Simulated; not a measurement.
# Au2F12Y, r2SCAN: a self-consistent calculation at fixed positions

Program: an electronic-structure code (development build), plane waves with its own PAW datasets. The cell is a known structure type with other elements put in, then strained and with its atoms displaced. It was generated, and needn't be a real material.

## Input

Lengths are in Å, energies in eV and positions fractional. Keys for the starting density, mixing and convergence are left out.

```yaml
crystal:
  lattice:
    - [5.020213, -0.010449, -0.006035]
    - [-0.010449, 5.026753, 0.005127]
    - [-0.010135, 0.008609, 8.454285]
  atoms:
    - { symbol: Au, position: [0.006225, 0.497328, 0.277369] }
    - { symbol: Au, position: [0.497662, 0.987391, 0.717352] }
    - { symbol: F, position: [0.256212, 0.760288, 0.2751] }
    - { symbol: F, position: [0.751031, 0.74179, 0.715468] }
    - { symbol: F, position: [0.724066, 0.240414, 0.285563] }
    - { symbol: F, position: [0.223534, 0.253481, 0.721879] }
    - { symbol: F, position: [0.998051, 0.502031, 0.064266] }
    - { symbol: F, position: [0.497868, 0.011726, 0.945978] }
    - { symbol: F, position: [0.002609, 0.508971, 0.497162] }
    - { symbol: F, position: [0.495084, 0.011094, 0.499021] }
    - { symbol: "Y", position: [0.000894, 0.00807, 0.00174] }
    - { symbol: F, position: [0.260293, 0.233538, 0.271854] }
    - { symbol: F, position: [0.233188, 0.746017, 0.717581] }
    - { symbol: F, position: [0.737657, 0.756332, 0.2831] }
    - { symbol: F, position: [0.764713, 0.261871, 0.717344] }
kpoints:
  mp_grid: { grid: [4, 4, 2], shift: [0.0, 0.5, 0.5] }
magnetization:
  spin_polarized: false
scf:
  occupations: { method: gaussian, width: 0.018 }
  lower_state_search: "off"
hamiltonian:
  pseudopotentials: { kind: paw }
  xc: r2scan
basis:
  ecutwfc: 500
```

## Result

- Free energy: -39889.3466 eV per cell, -2659.2898 eV per atom (its zero depends on the PAW datasets)
- Energy extrapolated to zero smearing: -39889.3453 eV per cell
- Valence electrons: 133
- k-points at the start of the run: 16
- Spin: not polarised

Electrons near each atom are the smooth valence density's integral over a sphere (radii in Å: Au 1.40, F 0.96, Y 1.40). The spheres may overlap, only waves up to 11 Å⁻¹ are summed, and the values aren't ionic charges.

| Atom | Electrons |
|---|---|
| Au 1 | 19.50 |
| Au 2 | 19.40 |
| F 3 | 6.77 |
| F 4 | 6.81 |
| F 5 | 6.70 |
| F 6 | 6.71 |
| F 7 | 6.86 |
| F 8 | 6.78 |
| F 9 | 6.71 |
| F 10 | 6.72 |
| Y 11 | 8.31 |
| F 12 | 6.75 |
| F 13 | 6.79 |
| F 14 | 6.72 |
| F 15 | 6.71 |

Long-wave Fourier components of the smooth valence density, as its integral over the cell times exp(-iG·r), in electrons:

| h k l | d, Å | Re | Im |
|---|---|---|---|
| 0 0 1 | 8.454 | -8.83 | -0.86 |
| 0 1 0 | 5.027 | 8.11 | 0.04 |
| 1 0 0 | 5.020 | 7.60 | -1.14 |
| 0 1 1 | 4.324 | 5.44 | 28.9 |
| 1 0 -1 | 4.321 | 7.62 | 27.8 |
| 0 1 -1 | 4.317 | 7.49 | -31.1 |
| 1 0 1 | 4.312 | 6.56 | -29.2 |
| 0 0 2 | 4.227 | -44.3 | -2.20 |
| 1 -1 0 | 3.559 | -43.3 | -0.31 |
| 1 1 0 | 3.545 | -43.3 | -1.35 |
| 1 -1 -1 | 3.284 | 12.5 | -0.20 |
| 1 -1 1 | 3.277 | 9.69 | 0.74 |
| 1 1 -1 | 3.269 | 7.74 | -0.96 |
| 1 1 1 | 3.269 | 13.2 | 0.33 |

This state isn't known to be the ground state.
